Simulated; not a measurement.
# BaTiO3, PBE0: a self-consistent calculation at fixed positions

Program: an electronic-structure code (development build), plane waves with its own PAW datasets. The cell matches entry 2100862 of the Crystallography Open Database, at 1.013 times its volume per atom.

## Input

Lengths are in Å, energies in eV and positions fractional. Keys for the starting density, mixing and convergence are left out.

```yaml
crystal:
  lattice:
    - [4.0227631, 0.0, 0.0]
    - [0.0, 4.0227631, 0.0]
    - [0.0, 0.0, 4.0227631]
  atoms:
    - { symbol: Ba, position: [0.5, 0.5, 0.5] }
    - { symbol: Ti, position: [0.0, 0.0, 0.0], spin: 1.0 }
    - { symbol: O, position: [0.5, 0.0, 0.0] }
    - { symbol: O, position: [0.0, 0.5, 0.0] }
    - { symbol: O, position: [0.0, 0.0, 0.5] }
kpoints:
  mp_grid: { grid: [3, 3, 3], shift: [0, 0, 0] }
magnetization:
  spin_polarized: true
scf:
  occupations: { method: gaussian, width: 0.0114 }
hamiltonian:
  pseudopotentials: { kind: paw }
  xc: pbe0
basis:
  ecutwfc: 420
```

## Result

The hybrid ran on the mesh above. Its free energy and density were then corrected to a 5×5×5 mesh, by adding the change that a PBE run showed between the two meshes.

- Free energy: -10162.9138 eV per cell, -2032.5828 eV per atom (its zero depends on the PAW datasets)
- Valence electrons: 40
- k-points at the start of the run: 4
- Spin: collinear, with every site's spin moment under 0.01 μB

Electrons near each atom are the smooth valence density's integral over a sphere (radii in Å: Ba 1.40, Ti 1.40, O 0.95). The spheres may overlap, only waves up to 11 Å⁻¹ are summed, and the values aren't ionic charges.

| Atom | Electrons |
|---|---|
| Ba 1 | 7.42 |
| Ti 2 | 11.49 |
| O 3 | 5.74 |
| O 4 | 5.74 |
| O 5 | 5.74 |

Long-wave Fourier components of the smooth valence density, as its integral over the cell times exp(-iG·r), in electrons:

| h k l | d, Å | Re | Im |
|---|---|---|---|
| 0 0 1 | 4.023 | 8.48 | 0.00 |
| 0 1 0 | 4.023 | 8.48 | 0.00 |
| 1 0 0 | 4.023 | 8.48 | 0.00 |
| 0 1 1 | 2.845 | 5.45 | 0.00 |
| 0 1 -1 | 2.845 | 5.45 | 0.00 |
| 1 0 1 | 2.845 | 5.45 | 0.00 |
| 1 0 -1 | 2.845 | 5.45 | 0.00 |
| 1 1 0 | 2.845 | 5.45 | 0.00 |
| 1 -1 0 | 2.845 | 5.45 | 0.00 |
| 1 1 1 | 2.322 | -7.22 | 0.00 |
| 1 1 -1 | 2.322 | -7.22 | 0.00 |
| 1 -1 1 | 2.322 | -7.22 | 0.00 |
| 1 -1 -1 | 2.322 | -7.22 | 0.00 |
| 0 0 2 | 2.011 | 14.9 | 0.00 |

This state isn't known to be the ground state. A hybrid can settle in a wrong state on a partly filled d or f shell, so these values are doubtful.
